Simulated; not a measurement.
# PtCl4K2, r2SCAN: a self-consistent calculation at fixed positions

Program: an electronic-structure code (development build), plane waves with its own PAW datasets. The cell matches entry 7243940 of the Crystallography Open Database, at 0.962 times its volume per atom.

## Input

Lengths are in Å, energies in eV and positions fractional. Keys for the starting density, mixing and convergence are left out.

```yaml
crystal:
  lattice:
    - [6.97700498, 0.0, 0.0]
    - [0.0, 6.97700498, 0.0]
    - [0.0, 0.0, 4.10301745]
  atoms:
    - { symbol: Pt, position: [0.5, 0.5, 0.5] }
    - { symbol: Cl, position: [0.737, 0.263, 0.5] }
    - { symbol: Cl, position: [0.737, 0.737, 0.5] }
    - { symbol: Cl, position: [0.263, 0.737, 0.5] }
    - { symbol: Cl, position: [0.263, 0.263, 0.5] }
    - { symbol: K, position: [0.0, 0.5, 0.0] }
    - { symbol: K, position: [0.5, 0.0, 0.0] }
kpoints:
  mp_grid: { grid: [3, 3, 5], shift: [0.0, 0.0, 0.5] }
magnetization:
  spin_polarized: false
scf:
  occupations: { method: fermi_dirac }
  lower_state_search: "off"
hamiltonian:
  pseudopotentials: { kind: paw }
  xc: r2scan
basis:
  ecutwfc: 500
```

## Result

- Free energy: -19966.8870 eV per cell, -2852.4124 eV per atom (its zero depends on the PAW datasets)
- Energy extrapolated to zero smearing: -19966.8870 eV per cell
- Valence electrons: 64
- k-points at the start of the run: 9
- Spin: not polarised

Electrons near each atom are the smooth valence density's integral over a sphere (radii in Å: Pt 1.40, Cl 1.28, K 1.40). The spheres may overlap, only waves up to 11 Å⁻¹ are summed, and the values aren't ionic charges.

| Atom | Electrons |
|---|---|
| Pt 1 | 17.02 |
| Cl 2 | 6.27 |
| Cl 3 | 6.27 |
| Cl 4 | 6.27 |
| Cl 5 | 6.27 |
| K 6 | 7.82 |
| K 7 | 7.82 |

Long-wave Fourier components of the smooth valence density, as its integral over the cell times exp(-iG·r), in electrons:

| h k l | d, Å | Re | Im |
|---|---|---|---|
| 0 1 0 | 6.977 | -18.3 | 0.00 |
| 1 0 0 | 6.977 | -18.3 | 0.00 |
| 1 1 0 | 4.934 | 0.98 | 0.00 |
| 1 -1 0 | 4.934 | 0.98 | 0.00 |
| 0 0 1 | 4.103 | -20.3 | 0.00 |
| 0 1 1 | 3.537 | 13.6 | 0.00 |
| 0 1 -1 | 3.537 | 13.6 | 0.00 |
| 1 0 1 | 3.537 | 13.6 | 0.00 |
| 1 0 -1 | 3.537 | 13.6 | 0.00 |
| 0 2 0 | 3.489 | 6.92 | 0.00 |
| 2 0 0 | 3.489 | 6.92 | 0.00 |
| 1 1 1 | 3.155 | -21.8 | 0.00 |
| 1 1 -1 | 3.155 | -21.8 | 0.00 |
| 1 -1 1 | 3.155 | -21.8 | 0.00 |

This state isn't known to be the ground state.
